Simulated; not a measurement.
# TbO2, PBEsol +U with spin-orbit coupling: a self-consistent calculation at fixed positions

Program: an electronic-structure code (development build), plane waves with its own PAW datasets. The cell is a known structure type with other elements put in, at an estimated volume. It was generated, and needn't be a real material.

## Input

Lengths are in Å, energies in eV and positions fractional. Keys for the starting density, mixing and convergence are left out.

```yaml
crystal:
  lattice:
    - [0.0, 2.63489244, 2.63489244]
    - [2.63489244, 0.0, 2.63489244]
    - [2.63489244, 2.63489244, 0.0]
  atoms:
    - { symbol: Tb, position: [0.0, 0.0, 0.0] }
    - { symbol: O, position: [0.25, 0.25, 0.25] }
    - { symbol: O, position: [0.75, 0.75, 0.75] }
kpoints:
  mp_grid: { grid: [6, 6, 6], shift: [0.0, 0.0, 0.0] }
magnetization:
  noncollinear: true
  spin_orbit: true
scf:
  occupations: { method: gaussian, width: 0.0492 }
hamiltonian:
  pseudopotentials: { kind: paw_fr }
  xc: pbesol
  hubbard:
    projectors: all-electron-ortho-atomic
    sites: [{ species: Tb, l: f, u_eff: 6.54 }]
    double_counting: amf
basis:
  ecutwfc: 420
```

## Result

- Free energy: -10978.2325 eV per cell, -3659.4108 eV per atom (its zero depends on the PAW datasets)
- Energy extrapolated to zero smearing: -10978.2263 eV per cell
- Valence electrons: 31
- k-points at the start of the run: 112 (the crystal's symmetry wasn't imposed)
- Spin: spinor wavefunctions, with every site's spin moment under 0.01 μB

Electrons near each atom are the smooth valence density's integral over a sphere (radii in Å: Tb 1.40, O 0.95). The spheres may overlap, only waves up to 11 Å⁻¹ are summed, and the values aren't ionic charges.

| Atom | Electrons |
|---|---|
| Tb 1 | 17.05 |
| O 2 | 5.63 |
| O 3 | 5.63 |

Eigenvalues of the Hubbard occupation matrices (spin and orbital together):

- Tb 1 4f: 0.01 0.01 0.01 0.01 0.03 0.03 0.98 0.98 0.99 0.99 0.99 0.99 1.00 1.00

Long-wave Fourier components of the smooth valence density, as its integral over the cell times exp(-iG·r), in electrons:

| h k l | d, Å | Re | Im |
|---|---|---|---|
| 0 0 1 | 3.042 | 11.7 | 0.00 |
| 0 1 0 | 3.042 | 11.7 | 0.00 |
| 1 0 0 | 3.042 | 11.7 | 0.00 |
| 1 1 1 | 3.042 | 11.7 | 0.00 |
| 0 1 1 | 2.635 | 2.17 | 0.00 |
| 1 0 1 | 2.635 | 2.17 | 0.00 |
| 1 1 0 | 2.635 | 2.17 | 0.00 |
| 0 1 -1 | 1.863 | 12.2 | 0.00 |
| 1 0 -1 | 1.863 | 12.2 | 0.00 |
| 1 1 2 | 1.863 | 12.2 | 0.00 |
| 1 -1 0 | 1.863 | 12.2 | 0.00 |
| 1 2 1 | 1.863 | 12.2 | 0.00 |
| 2 1 1 | 1.863 | 12.2 | 0.00 |
| 0 1 2 | 1.589 | 5.16 | 0.00 |

A later search on this cell and these settings reached a lower state, so the state above isn't the ground state. An open f shell has many self-consistent states, and a run often ends in a higher one.
